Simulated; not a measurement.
# F6NaTiRb2, a composed functional: a self-consistent calculation at fixed positions

Program: an electronic-structure code (development build), plane waves with its own PAW datasets. The cell is a known structure type with other elements put in, at an estimated volume. It was generated, and needn't be a real material.

## Input

Lengths are in Å, energies in eV and positions fractional. Keys for the starting density, mixing and convergence are left out.

```yaml
crystal:
  lattice:
    - [0.0, 4.2978634, 4.2978634]
    - [4.2978634, 0.0, 4.2978634]
    - [4.2978634, 4.2978634, 0.0]
  atoms:
    - { symbol: F, position: [0.785, 0.215, 0.215] }
    - { symbol: F, position: [0.215, 0.785, 0.215] }
    - { symbol: F, position: [0.215, 0.785, 0.785] }
    - { symbol: F, position: [0.785, 0.215, 0.785] }
    - { symbol: F, position: [0.215, 0.215, 0.785] }
    - { symbol: F, position: [0.785, 0.785, 0.215] }
    - { symbol: Na, position: [0.5, 0.5, 0.5] }
    - { symbol: Ti, position: [0.0, 0.0, 0.0] }
    - { symbol: Rb, position: [0.25, 0.25, 0.25] }
    - { symbol: Rb, position: [0.75, 0.75, 0.75] }
kpoints:
  mp_grid: { grid: [4, 4, 4], shift: [0.0, 0.0, 0.0] }
magnetization:
  spin_polarized: false
scf:
  occupations: { method: fermi_dirac, width: 0.0353 }
  lower_state_search: "off"
hamiltonian:
  pseudopotentials: { kind: paw }
  xc: { exchange: r2scan, correlation: pbesol }
basis:
  ecutwfc: 500
```

## Result

- Free energy: -15450.0062 eV per cell, -1545.0006 eV per atom (its zero depends on the PAW datasets)
- Energy extrapolated to zero smearing: -15449.9661 eV per cell
- Valence electrons: 81
- k-points at the start of the run: 8
- Spin: not polarised

Electrons near each atom are the smooth valence density's integral over a sphere (radii in Å: F 0.96, Na 1.40, Ti 1.40, Rb 1.40). The spheres may overlap, only waves up to 11 Å⁻¹ are summed, and the values aren't ionic charges.

| Atom | Electrons |
|---|---|
| F 1 | 6.81 |
| F 2 | 6.81 |
| F 3 | 6.81 |
| F 4 | 6.81 |
| F 5 | 6.81 |
| F 6 | 6.81 |
| Na 7 | 8.21 |
| Ti 8 | 12.95 |
| Rb 9 | 7.46 |
| Rb 10 | 7.46 |

Long-wave Fourier components of the smooth valence density, as its integral over the cell times exp(-iG·r), in electrons:

| h k l | d, Å | Re | Im |
|---|---|---|---|
| 0 0 1 | 4.963 | 10.3 | 0.00 |
| 0 1 0 | 4.963 | 10.3 | 0.00 |
| 1 0 0 | 4.963 | 10.3 | 0.00 |
| 1 1 1 | 4.963 | 10.3 | 0.00 |
| 0 1 1 | 4.298 | 18.5 | 0.00 |
| 1 0 1 | 4.298 | 18.5 | 0.00 |
| 1 1 0 | 4.298 | 18.5 | 0.00 |
| 0 1 -1 | 3.039 | 13.4 | 0.00 |
| 1 0 -1 | 3.039 | 13.4 | 0.00 |
| 1 1 2 | 3.039 | 13.4 | 0.00 |
| 1 -1 0 | 3.039 | 13.4 | 0.00 |
| 1 2 1 | 3.039 | 13.4 | 0.00 |
| 2 1 1 | 3.039 | 13.4 | 0.00 |
| 0 1 2 | 2.592 | -1.62 | 0.00 |

This state isn't known to be the ground state.
